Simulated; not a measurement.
# B3C2Y2, a composed functional: a self-consistent calculation at fixed positions

Program: an electronic-structure code (development build), plane waves with its own PAW datasets. The cell is strained, with displaced atoms. It was generated, and needn't be a real material.

## Input

Lengths are in Å, energies in eV and positions fractional. Keys for the starting density, mixing and convergence are left out.

```yaml
crystal:
  lattice:
    - [3.355217, 0.008321, -0.031905]
    - [1.660789, -6.847473, -0.008257]
    - [0.034022, 0.00406, -3.501207]
  atoms:
    - { symbol: B, position: [0.012082, 0.993818, 0.005735] }
    - { symbol: C, position: [0.134323, 0.793665, 0.978004] }
    - { symbol: C, position: [0.91415, 0.190208, 0.027047] }
    - { symbol: B, position: [0.259286, 0.547362, 0.984168] }
    - { symbol: B, position: [0.785586, 0.435422, 0.003006] }
    - { symbol: "Y", position: [0.368431, 0.266996, 0.516203] }
    - { symbol: "Y", position: [0.633204, 0.717134, 0.494343] }
kpoints:
  mp_grid: { grid: [6, 3, 5], shift: [0.5, 0.0, 0.5] }
magnetization:
  spin_polarized: false
scf:
  occupations: { method: fermi_dirac }
  lower_state_search: "off"
hamiltonian:
  pseudopotentials: { kind: paw }
  xc: { exchange: r2scan, correlation: pbesol }
basis:
  ecutwfc: 500
```

## Result

- Free energy: -8713.7500 eV per cell, -1244.8214 eV per atom (its zero depends on the PAW datasets)
- Energy extrapolated to zero smearing: -8713.7252 eV per cell
- Valence electrons: 39
- k-points at the start of the run: 45
- Spin: not polarised

Electrons near each atom are the smooth valence density's integral over a sphere (radii in Å: B 1.15, C 1.06, Y 1.40). The spheres may overlap, only waves up to 11 Å⁻¹ are summed, and the values aren't ionic charges.

| Atom | Electrons |
|---|---|
| B 1 | 4.07 |
| C 2 | 4.35 |
| C 3 | 4.39 |
| B 4 | 3.25 |
| B 5 | 3.25 |
| Y 6 | 9.13 |
| Y 7 | 9.15 |

Long-wave Fourier components of the smooth valence density, as its integral over the cell times exp(-iG·r), in electrons:

| h k l | d, Å | Re | Im |
|---|---|---|---|
| 0 1 0 | 6.852 | -2.94 | -0.19 |
| 0 0 1 | 3.501 | -1.61 | 0.41 |
| 0 2 0 | 3.426 | -11.7 | -1.20 |
| 1 0 0 | 3.262 | -1.86 | -0.76 |
| 1 1 0 | 3.255 | -0.18 | -0.94 |
| 0 1 -1 | 3.120 | 2.25 | 0.33 |
| 0 1 1 | 3.115 | 2.13 | -0.20 |
| 1 -1 0 | 2.710 | 6.56 | -0.05 |
| 1 2 0 | 2.697 | 6.94 | 0.86 |
| 0 2 -1 | 2.451 | 7.64 | 0.93 |
| 0 2 1 | 2.446 | 6.62 | 0.48 |
| 1 0 1 | 2.410 | 9.97 | -0.89 |
| 1 1 1 | 2.405 | 8.53 | -0.38 |
| 1 0 -1 | 2.364 | 7.92 | -0.24 |

This state isn't known to be the ground state.
